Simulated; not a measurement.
# Li2S2H2, a composed functional: a self-consistent calculation at fixed positions

Program: an electronic-structure code (development build), plane waves with its own PAW datasets. The cell is strained, with displaced atoms. It was generated, and needn't be a real material.

## Input

Lengths are in Å, energies in eV and positions fractional. Keys for the starting density, mixing and convergence are left out.

```yaml
crystal:
  lattice:
    - [-6.115848, -0.037264, 0.095903]
    - [-0.059953, -2.793216, 2.657483]
    - [-0.025948, 2.780841, 2.644876]
  atoms:
    - { symbol: Li, position: [0.484623, 0.47571, 0.484299] }
    - { symbol: Li, position: [0.980749, 0.496446, 0.499015] }
    - { symbol: S, position: [0.258914, 0.469092, 0.049342] }
    - { symbol: S, position: [0.768383, 0.970918, 0.483944] }
    - { symbol: H, position: [0.764945, 0.971365, 0.112103] }
    - { symbol: H, position: [0.227091, 0.152121, 0.968763] }
kpoints:
  mp_grid: { grid: [2, 3, 3], shift: [0, 0, 0] }
magnetization:
  spin_polarized: false
scf:
  occupations: { method: fermi_dirac }
hamiltonian:
  pseudopotentials: { kind: paw }
  xc:
    exchange: pbe
    correlation: pbe
    exx: { coeff: 0.421, omega: 0.216 }
basis:
  ecutwfc: 420
```

## Result

The hybrid ran on the mesh above. Its free energy and density were then corrected to a 3×5×5 mesh, by adding the change that a PBE run showed between the two meshes.

- Free energy: -2252.0020 eV per cell, -375.3337 eV per atom (its zero depends on the PAW datasets)
- Valence electrons: 20
- k-points at the start of the run: 10
- Spin: not polarised

Electrons near each atom are the smooth valence density's integral over a sphere (radii in Å: Li 1.40, S 1.32, H 0.66). The spheres may overlap, only waves up to 11 Å⁻¹ are summed, and the values aren't ionic charges.

| Atom | Electrons |
|---|---|
| Li 1 | 2.90 |
| Li 2 | 2.98 |
| S 3 | 5.67 |
| S 4 | 5.51 |
| H 5 | 0.68 |
| H 6 | 0.84 |

Long-wave Fourier components of the smooth valence density, as its integral over the cell times exp(-iG·r), in electrons:

| h k l | d, Å | Re | Im |
|---|---|---|---|
| 1 0 0 | 6.113 | 0.50 | 0.01 |
| 0 1 0 | 3.849 | -3.20 | -0.91 |
| 0 0 1 | 3.833 | -3.21 | -2.11 |
| 1 1 0 | 3.304 | -1.25 | 6.67 |
| 1 0 1 | 3.269 | -0.49 | -6.08 |
| 1 0 -1 | 3.226 | -0.35 | -6.24 |
| 1 -1 0 | 3.212 | 2.41 | 5.74 |
| 2 0 0 | 3.057 | -2.79 | 1.66 |
| 0 1 -1 | 2.787 | -0.23 | -1.31 |
| 0 1 1 | 2.650 | 0.10 | -0.58 |
| 1 1 -1 | 2.547 | -1.81 | -0.20 |
| 1 -1 1 | 2.524 | 1.61 | -0.10 |
| 1 1 1 | 2.460 | 0.70 | -0.26 |
| 2 1 0 | 2.431 | -3.84 | -0.41 |

This state isn't known to be the ground state.
